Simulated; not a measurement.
# Gd4P8Cd4, PBEsol: a self-consistent calculation at fixed positions

Program: an electronic-structure code (development build), plane waves with its own PAW datasets. The cell is a known structure type with other elements put in, then strained and with its atoms displaced. It was generated, and needn't be a real material.

## Input

Lengths are in Å, energies in eV and positions fractional. Keys for the starting density, mixing and convergence are left out.

```yaml
crystal:
  lattice:
    - [3.879098, -0.055053, -0.061519]
    - [-0.283427, 20.184292, 0.04076]
    - [-0.067454, 0.007985, 3.810416]
  atoms:
    - { symbol: Gd, position: [0.221175, 0.122311, 0.847077] }
    - { symbol: Gd, position: [0.30685, 0.62015, 0.73515] }
    - { symbol: Gd, position: [0.786325, 0.878049, 0.280872] }
    - { symbol: Gd, position: [0.740557, 0.374932, 0.264156] }
    - { symbol: P, position: [0.300666, 0.002157, 0.216312] }
    - { symbol: P, position: [0.225654, 0.5102, 0.273198] }
    - { symbol: P, position: [0.735948, 0.993429, 0.755826] }
    - { symbol: P, position: [0.746893, 0.495226, 0.74845] }
    - { symbol: Cd, position: [0.218381, 0.24802, 0.277805] }
    - { symbol: Cd, position: [0.238683, 0.753567, 0.222702] }
    - { symbol: Cd, position: [0.743388, 0.749393, 0.740745] }
    - { symbol: Cd, position: [0.709151, 0.248528, 0.745288] }
    - { symbol: P, position: [0.235747, 0.332157, 0.795471] }
    - { symbol: P, position: [0.253635, 0.820873, 0.735625] }
    - { symbol: P, position: [0.757725, 0.66961, 0.26074] }
    - { symbol: P, position: [0.721862, 0.166445, 0.229155] }
kpoints:
  mp_grid: { grid: [5, 1, 5], shift: [0.5, 0.0, 0.5] }
magnetization:
  spin_polarized: false
scf:
  occupations: { method: fermi_dirac }
  lower_state_search: "off"
hamiltonian:
  pseudopotentials: { kind: paw }
  xc: pbesol
basis:
  ecutwfc: 420
```

## Result

- Free energy: -75546.9737 eV per cell, -4721.6859 eV per atom (its zero depends on the PAW datasets)
- Energy extrapolated to zero smearing: -75545.3403 eV per cell
- Valence electrons: 192
- k-points at the start of the run: 13
- Spin: not polarised

Electrons near each atom are the smooth valence density's integral over a sphere (radii in Å: Gd 1.40, P 1.39, Cd 1.40). The spheres may overlap, only waves up to 11 Å⁻¹ are summed, and the values aren't ionic charges.

| Atom | Electrons |
|---|---|
| Gd 1 | 16.07 |
| Gd 2 | 15.99 |
| Gd 3 | 15.96 |
| Gd 4 | 15.97 |
| P 5 | 4.30 |
| P 6 | 4.25 |
| P 7 | 4.28 |
| P 8 | 4.22 |
| Cd 9 | 19.29 |
| Cd 10 | 19.44 |
| Cd 11 | 19.41 |
| Cd 12 | 19.28 |
| P 13 | 4.76 |
| P 14 | 5.09 |
| P 15 | 4.82 |
| P 16 | 4.88 |

Long-wave Fourier components of the smooth valence density, as its integral over the cell times exp(-iG·r), in electrons:

| h k l | d, Å | Re | Im |
|---|---|---|---|
| 0 1 0 | 20.178 | 0.66 | 0.08 |
| 0 2 0 | 10.089 | -66.0 | -0.52 |
| 0 3 0 | 6.726 | -1.85 | 0.76 |
| 0 4 0 | 5.045 | 18.4 | -1.86 |
| 0 5 0 | 4.036 | 3.49 | 3.28 |
| 1 0 0 | 3.876 | -1.38 | 0.59 |
| 1 -1 0 | 3.827 | 5.86 | -0.05 |
| 0 0 1 | 3.809 | 2.06 | -1.62 |
| 1 1 0 | 3.787 | 5.38 | -1.00 |
| 0 1 1 | 3.745 | 4.18 | -5.54 |
| 0 1 -1 | 3.740 | 7.63 | -0.96 |
| 1 -2 0 | 3.653 | 38.8 | -4.67 |
| 1 2 0 | 3.585 | -38.9 | 4.47 |
| 0 2 1 | 3.567 | 38.7 | -8.67 |

This state isn't known to be the ground state.
